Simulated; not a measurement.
# Mo2C2O9Be, PBE: a self-consistent calculation at fixed positions

Program: an electronic-structure code (development build), plane waves with its own PAW datasets. The cell is a crystal's, with a point defect. It was generated, and needn't be a real material.

## Input

Lengths are in Å, energies in eV and positions fractional. Keys for the starting density, mixing and convergence are left out.

```yaml
crystal:
  lattice:
    - [3.428573, 3.408123, 0.007471]
    - [3.548879, -3.531624, -0.033628]
    - [3.283241, -0.094259, -5.96924]
  atoms:
    - { symbol: Mo, position: [0.749757, 0.278887, 0.476326] }
    - { symbol: Mo, position: [0.262066, 0.750466, 0.992803] }
    - { symbol: C, position: [0.844388, 0.6303, 0.773106] }
    - { symbol: C, position: [0.611334, 0.870634, 0.280051] }
    - { symbol: O, position: [0.090265, 0.427665, 0.229924] }
    - { symbol: O, position: [0.375832, 0.070384, 0.772232] }
    - { symbol: O, position: [0.949225, 0.862589, 0.590723] }
    - { symbol: O, position: [0.870172, 0.949664, 0.082101] }
    - { symbol: Be, position: [0.064648, 0.556976, 0.873071] }
    - { symbol: O, position: [0.491427, 0.109366, 0.382041] }
    - { symbol: O, position: [0.797726, 0.364176, 0.706902] }
    - { symbol: O, position: [0.359423, 0.781722, 0.209759] }
    - { symbol: O, position: [0.564845, 0.539051, 0.936633] }
    - { symbol: O, position: [0.544303, 0.570558, 0.396302] }
kpoints:
  mp_grid: { grid: [4, 4, 3], shift: [0.0, 0.0, 0.0] }
magnetization:
  spin_polarized: false
scf:
  occupations: { method: fermi_dirac }
  lower_state_search: "off"
hamiltonian:
  pseudopotentials: { kind: paw }
  xc: pbe
basis:
  ecutwfc: 420
```

## Result

- Free energy: -15596.4799 eV per cell, -1114.0343 eV per atom (its zero depends on the PAW datasets)
- Energy extrapolated to zero smearing: -15596.3854 eV per cell
- Valence electrons: 92
- k-points at the start of the run: 26
- Spin: not polarised

Electrons near each atom are the smooth valence density's integral over a sphere (radii in Å: Mo 1.40, C 1.06, O 0.95, Be 1.31). The spheres may overlap, only waves up to 11 Å⁻¹ are summed, and the values aren't ionic charges.

| Atom | Electrons |
|---|---|
| Mo 1 | 13.83 |
| Mo 2 | 15.05 |
| C 3 | 5.26 |
| C 4 | 4.57 |
| O 5 | 5.89 |
| O 6 | 5.84 |
| O 7 | 5.88 |
| O 8 | 5.76 |
| Be 9 | 3.36 |
| O 10 | 5.68 |
| O 11 | 5.76 |
| O 12 | 5.88 |
| O 13 | 5.94 |
| O 14 | 5.96 |

Long-wave Fourier components of the smooth valence density, as its integral over the cell times exp(-iG·r), in electrons:

| h k l | d, Å | Re | Im |
|---|---|---|---|
| 0 0 1 | 5.957 | -0.79 | -4.81 |
| 0 1 0 | 4.638 | -2.61 | 7.36 |
| 0 1 1 | 4.593 | 2.89 | 20.5 |
| 1 0 0 | 4.525 | -7.72 | 6.89 |
| 1 0 1 | 4.432 | -3.73 | -14.0 |
| 1 1 1 | 3.486 | 5.43 | -0.66 |
| 1 -1 0 | 3.468 | -16.1 | -4.79 |
| 0 1 -1 | 3.132 | -3.83 | 18.0 |
| 1 0 -1 | 3.114 | 6.15 | -21.1 |
| 0 1 2 | 3.091 | 5.23 | -3.93 |
| 1 1 0 | 3.050 | 14.0 | -5.04 |
| 1 0 2 | 3.024 | -0.42 | -13.4 |
| 1 -1 -1 | 3.013 | -14.3 | 4.05 |
| 1 -1 1 | 2.982 | 18.4 | 9.74 |

This state isn't known to be the ground state.
